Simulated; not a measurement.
# Bi4Ce2Au2, r2SCAN: a self-consistent calculation at fixed positions

Program: an electronic-structure code (development build), plane waves with its own PAW datasets. The cell is strained, with displaced atoms. It was generated, and needn't be a real material.

## Input

Lengths are in Å, energies in eV and positions fractional. Keys for the starting density, mixing and convergence are left out.

```yaml
crystal:
  lattice:
    - [4.700673, -0.151273, -0.132601]
    - [-0.151273, 4.68826, 0.02821]
    - [-0.284722, 0.060573, 9.847381]
  atoms:
    - { symbol: Bi, position: [0.242444, 0.262987, 0.817618] }
    - { symbol: Bi, position: [0.754472, 0.75843, 0.179888] }
    - { symbol: Ce, position: [0.736876, 0.736039, 0.757288], spin: 1.0 }
    - { symbol: Ce, position: [0.248239, 0.258792, 0.237406], spin: -1.0 }
    - { symbol: Bi, position: [0.744737, 0.265285, 0.500309] }
    - { symbol: Bi, position: [0.244738, 0.76561, 0.495665] }
    - { symbol: Au, position: [0.749616, 0.242749, 0.996391] }
    - { symbol: Au, position: [0.251535, 0.736561, 0.001751] }
kpoints:
  mp_grid: { grid: [4, 4, 2], shift: [0.5, 0.5, 0.0] }
magnetization:
  spin_polarized: true
scf:
  occupations: { method: gaussian, width: 0.0164 }
hamiltonian:
  pseudopotentials: { kind: paw }
  xc: r2scan
basis:
  ecutwfc: 500
```

## Result

- Free energy: -89155.6870 eV per cell, -11144.4609 eV per atom (its zero depends on the PAW datasets)
- Energy extrapolated to zero smearing: -89155.6865 eV per cell
- Valence electrons: 122
- k-points at the start of the run: 16
- Spin: collinear
- Total spin moment of the cell: about 0.0 μB

Electrons near each atom are the smooth valence density's integral over a sphere (radii in Å: Bi 1.40, Ce 1.40, Au 1.40). The spheres may overlap, only waves up to 11 Å⁻¹ are summed, and the values aren't ionic charges. The spin moments are the program's own, from other spheres that don't overlap.

| Atom | Electrons | Spin moment, μB |
|---|---|---|
| Bi 1 | 12.95 | 0.00 |
| Bi 2 | 12.95 | 0.00 |
| Ce 3 | 9.30 | 1.03 |
| Ce 4 | 9.30 | -1.03 |
| Bi 5 | 12.89 | 0.00 |
| Bi 6 | 12.89 | 0.01 |
| Au 7 | 17.90 | 0.00 |
| Au 8 | 17.90 | 0.00 |

Long-wave Fourier components of the smooth valence density, as its integral over the cell times exp(-iG·r), in electrons:

| h k l | d, Å | Re | Im |
|---|---|---|---|
| 0 0 1 | 9.835 | 21.3 | -0.03 |
| 0 0 2 | 4.918 | 23.6 | 0.18 |
| 1 0 0 | 4.688 | 0.11 | -0.02 |
| 0 1 0 | 4.681 | -2.02 | -0.04 |
| 1 0 -1 | 4.328 | -4.10 | 0.41 |
| 0 1 1 | 4.242 | 5.11 | -1.65 |
| 0 1 -1 | 4.211 | -6.68 | 1.43 |
| 1 0 1 | 4.142 | 4.50 | -0.56 |
| 1 0 -2 | 3.493 | -12.4 | 0.10 |
| 1 -1 0 | 3.423 | -14.9 | 1.17 |
| 0 1 2 | 3.406 | 13.1 | -0.65 |
| 0 1 -2 | 3.375 | -12.0 | 0.91 |
| 1 0 2 | 3.301 | 11.4 | 0.26 |
| 1 -1 -1 | 3.283 | 0.33 | 4.50 |

This state isn't known to be the ground state. An open f shell has many self-consistent states, and a run often ends in a higher one.
